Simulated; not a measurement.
# N2HRb, a composed functional: a self-consistent calculation at fixed positions

Program: an electronic-structure code (development build), plane waves with its own PAW datasets. The cell is a known structure type with other elements put in, at an estimated volume. It was generated, and needn't be a real material.

## Input

Lengths are in Å, energies in eV and positions fractional. Keys for the starting density, mixing and convergence are left out.

```yaml
crystal:
  lattice:
    - [1.719009, 2.977411, 0.0]
    - [-1.719009, 2.977411, 0.0]
    - [-1.719009, 0.992467, 5.682252]
  atoms:
    - { symbol: "N", position: [0.2361, 0.5278, 0.7083] }
    - { symbol: "N", position: [0.7639, 0.4722, 0.2917] }
    - { symbol: H, position: [0.5, 0.0, 0.5] }
    - { symbol: Rb, position: [0.0, 0.0, 0.0] }
kpoints:
  mp_grid: { grid: [4, 4, 2], shift: [0, 0, 0] }
magnetization:
  spin_polarized: false
scf:
  occupations: { method: fermi_dirac }
hamiltonian:
  pseudopotentials: { kind: paw }
  xc:
    exchange: pbe
    correlation: pbe
    exx: { coeff: 0.221, omega: 0.201 }
basis:
  ecutwfc: 420
```

## Result

The hybrid ran on the mesh above. Its free energy and density were then corrected to a 6×6×3 mesh, by adding the change that a PBE run showed between the two meshes.

- Free energy: -4039.3503 eV per cell, -1009.8376 eV per atom (its zero depends on the PAW datasets)
- Valence electrons: 20
- k-points at the start of the run: 14
- Spin: not polarised

Electrons near each atom are the smooth valence density's integral over a sphere (radii in Å: N 1.02, H 0.66, Rb 1.40). The spheres may overlap, only waves up to 11 Å⁻¹ are summed, and the values aren't ionic charges.

| Atom | Electrons |
|---|---|
| N 1 | 4.22 |
| N 2 | 4.22 |
| H 3 | 0.31 |
| Rb 4 | 7.62 |

Long-wave Fourier components of the smooth valence density, as its integral over the cell times exp(-iG·r), in electrons:

| h k l | d, Å | Re | Im |
|---|---|---|---|
| 0 0 1 | 5.682 | 3.76 | 0.00 |
| 0 1 1 | 2.933 | 4.14 | 0.00 |
| 1 0 0 | 2.933 | 4.14 | 0.00 |
| 1 1 0 | 2.933 | 4.14 | 0.00 |
| 0 0 2 | 2.841 | -1.27 | 0.00 |
| 0 1 0 | 2.811 | -1.69 | 0.00 |
| 1 0 -1 | 2.811 | -1.74 | 0.00 |
| 1 1 1 | 2.811 | -1.74 | 0.00 |
| 0 1 2 | 2.441 | 8.19 | 0.00 |
| 1 0 1 | 2.441 | 8.20 | 0.00 |
| 1 1 -1 | 2.441 | 8.20 | 0.00 |
| 0 1 -1 | 2.243 | 4.06 | 0.00 |
| 1 0 -2 | 2.243 | 4.08 | 0.00 |
| 1 1 2 | 2.243 | 4.08 | 0.00 |

A later search on this cell and these settings reached a state 32 meV per atom lower, so the state above isn't the ground state.
